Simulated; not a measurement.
# Sn8Li2Ru2, r2SCAN with spin-orbit coupling: a self-consistent calculation at fixed positions

Program: an electronic-structure code (development build), plane waves with its own PAW datasets. The cell is a crystal's, with a point defect. It was generated, and needn't be a real material.

## Input

Lengths are in Å, energies in eV and positions fractional. Keys for the starting density, mixing and convergence are left out.

```yaml
crystal:
  lattice:
    - [-0.026221, 6.627865, 0.009298]
    - [6.616451, -0.026221, -0.02443]
    - [3.315706, 3.292985, -5.657462]
  atoms:
    - { symbol: Sn, position: [0.661796, 0.499665, 0.32476] }
    - { symbol: Sn, position: [0.506939, 0.037843, 0.280069] }
    - { symbol: Sn, position: [0.053605, 0.234206, 0.28624] }
    - { symbol: Li, position: [0.198179, 0.667845, 0.267105] }
    - { symbol: Sn, position: [0.800565, 0.302674, 0.720353] }
    - { symbol: Sn, position: [0.963904, 0.808974, 0.710868] }
    - { symbol: Sn, position: [0.487509, 0.961221, 0.728607] }
    - { symbol: Sn, position: [0.293208, 0.509954, 0.724466] }
    - { symbol: Ru, position: [0.260699, 0.283734, 0.49998] }
    - { symbol: Ru, position: [0.76081, 0.761002, 0.459855] }
    - { symbol: Li, position: [0.002788, 0.01806, 0.004522] }
    - { symbol: Sn, position: [0.488128, 0.51264, 0.006181] }
kpoints:
  mp_grid: { grid: [3, 3, 3], shift: [0.5, 0.0, 0.5] }
magnetization:
  noncollinear: true
  spin_orbit: true
scf:
  occupations: { method: methfessel_paxton, width: 0.1132 }
hamiltonian:
  pseudopotentials: { kind: paw_fr }
  xc: r2scan
basis:
  ecutwfc: 500
```

## Result

- Free energy: -60404.3867 eV per cell, -5033.6989 eV per atom (its zero depends on the PAW datasets)
- Energy extrapolated to zero smearing: -60404.3875 eV per cell
- Valence electrons: 150
- k-points at the start of the run: 14
- Spin: spinor wavefunctions, with every site's spin moment under 0.01 μB

Electrons near each atom are the smooth valence density's integral over a sphere (radii in Å: Sn 1.40, Li 1.40, Ru 1.40). The spheres may overlap, only waves up to 11 Å⁻¹ are summed, and the values aren't ionic charges.

| Atom | Electrons |
|---|---|
| Sn 1 | 12.49 |
| Sn 2 | 12.29 |
| Sn 3 | 12.40 |
| Li 4 | 2.86 |
| Sn 5 | 12.30 |
| Sn 6 | 12.29 |
| Sn 7 | 12.34 |
| Sn 8 | 12.35 |
| Ru 9 | 15.42 |
| Ru 10 | 15.23 |
| Li 11 | 2.74 |
| Sn 12 | 12.52 |

Long-wave Fourier components of the smooth valence density, as the integral over the cell of the density times exp(-iG·r), in electrons:

| h k l | d, Å | Re | Im |
|---|---|---|---|
| 0 1 1 | 5.728 | -15.8 | 2.23 |
| 1 0 0 | 5.724 | -14.9 | 4.88 |
| 1 0 1 | 5.710 | -2.87 | 0.83 |
| 0 1 0 | 5.691 | -11.4 | -7.91 |
| 0 0 1 | 5.650 | -31.9 | 6.21 |
| 1 -1 0 | 4.701 | 22.9 | 6.02 |
| 1 1 1 | 4.664 | 12.5 | 9.69 |
| 1 -1 -1 | 3.626 | -7.51 | 14.1 |
| 1 1 2 | 3.603 | 7.07 | -3.52 |
| 1 -1 1 | 3.601 | -13.6 | -9.62 |
| 1 1 0 | 3.591 | -12.5 | 0.95 |
| 2 0 1 | 3.314 | 0.91 | -5.44 |
| 0 2 1 | 3.308 | 6.34 | -9.90 |
| 0 1 2 | 3.284 | -10.3 | 2.63 |

This state isn't known to be the ground state.
